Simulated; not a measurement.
# PO5H5, a composed functional: a self-consistent calculation at fixed positions

Program: an electronic-structure code (development build), plane waves with its own PAW datasets. The system is an isolated atom, molecule or cluster in a periodic box.

## Input

Lengths are in Å, energies in eV and positions fractional. Keys for the starting density, mixing and convergence are left out.

```yaml
crystal:
  lattice:
    - [13.184775, 0.0, 0.0]
    - [0.0, 13.184775, 0.0]
    - [0.0, 0.0, 13.184775]
  atoms:
    - { symbol: P, position: [0.5, 0.5, 0.5] }
    - { symbol: O, position: [0.628046818, 0.5, 0.5] }
    - { symbol: H, position: [0.659143291, 0.5, 0.566743651] }
    - { symbol: O, position: [0.435976591, 0.610891797, 0.5] }
    - { symbol: H, position: [0.420428354, 0.637822133, 0.566743651] }
    - { symbol: O, position: [0.435976591, 0.389108203, 0.5] }
    - { symbol: H, position: [0.420428354, 0.362177867, 0.566743651] }
    - { symbol: O, position: [0.5, 0.5, 0.628046818] }
    - { symbol: H, position: [0.5, 0.566743651, 0.659143291] }
    - { symbol: O, position: [0.5, 0.5, 0.371953182] }
    - { symbol: H, position: [0.5, 0.566743651, 0.340856709] }
kpoints:
  mp_grid: { grid: [1, 1, 1], shift: [0.0, 0.0, 0.0] }
magnetization:
  spin_polarized: false
scf:
  occupations: { method: fermi_dirac }
  lower_state_search: "off"
hamiltonian:
  pseudopotentials: { kind: paw }
  xc: { exchange: { rpw86: 0.74, pbe: 0.26 }, correlation: lyp }
basis:
  ecutwfc: 420
```

## Result

- Free energy: -3707.7164 eV per cell, -337.0651 eV per atom (its zero depends on the PAW datasets)
- Energy extrapolated to zero smearing: -3707.7164 eV per cell
- Valence electrons: 40
- k-points at the start of the run: 1
- Spin: not polarised

Electrons near each atom are the smooth valence density's integral over a sphere (radii in Å: P 1.39, O 0.95, H 0.66). The spheres may overlap, only waves up to 11 Å⁻¹ are summed, and the values aren't ionic charges.

| Atom | Electrons |
|---|---|
| P 1 | 7.92 |
| O 2 | 5.90 |
| H 3 | 1.03 |
| O 4 | 5.91 |
| H 5 | 1.04 |
| O 6 | 5.89 |
| H 7 | 1.03 |
| O 8 | 5.95 |
| H 9 | 1.04 |
| O 10 | 5.92 |
| H 11 | 1.03 |

Long-wave Fourier components of the smooth valence density, as its integral over the cell times exp(-iG·r), in electrons:

| h k l | d, Å | Re | Im |
|---|---|---|---|
| 0 0 1 | 13.185 | -34.3 | 0.85 |
| 0 1 0 | 13.185 | -35.5 | 0.57 |
| 1 0 0 | 13.185 | -35.6 | -0.47 |
| 0 1 1 | 9.323 | 30.1 | -1.01 |
| 0 1 -1 | 9.323 | 30.1 | 0.32 |
| 1 0 1 | 9.323 | 30.2 | -0.22 |
| 1 0 -1 | 9.323 | 30.1 | 1.12 |
| 1 1 0 | 9.323 | 31.6 | -1.44 |
| 1 -1 0 | 9.323 | 31.6 | -0.33 |
| 1 1 1 | 7.612 | -26.3 | 1.71 |
| 1 1 -1 | 7.612 | -26.5 | 0.68 |
| 1 -1 1 | 7.612 | -26.4 | 1.03 |
| 1 -1 -1 | 7.612 | -26.4 | 0.02 |
| 0 0 2 | 6.592 | 21.5 | -1.42 |

This state isn't known to be the ground state.
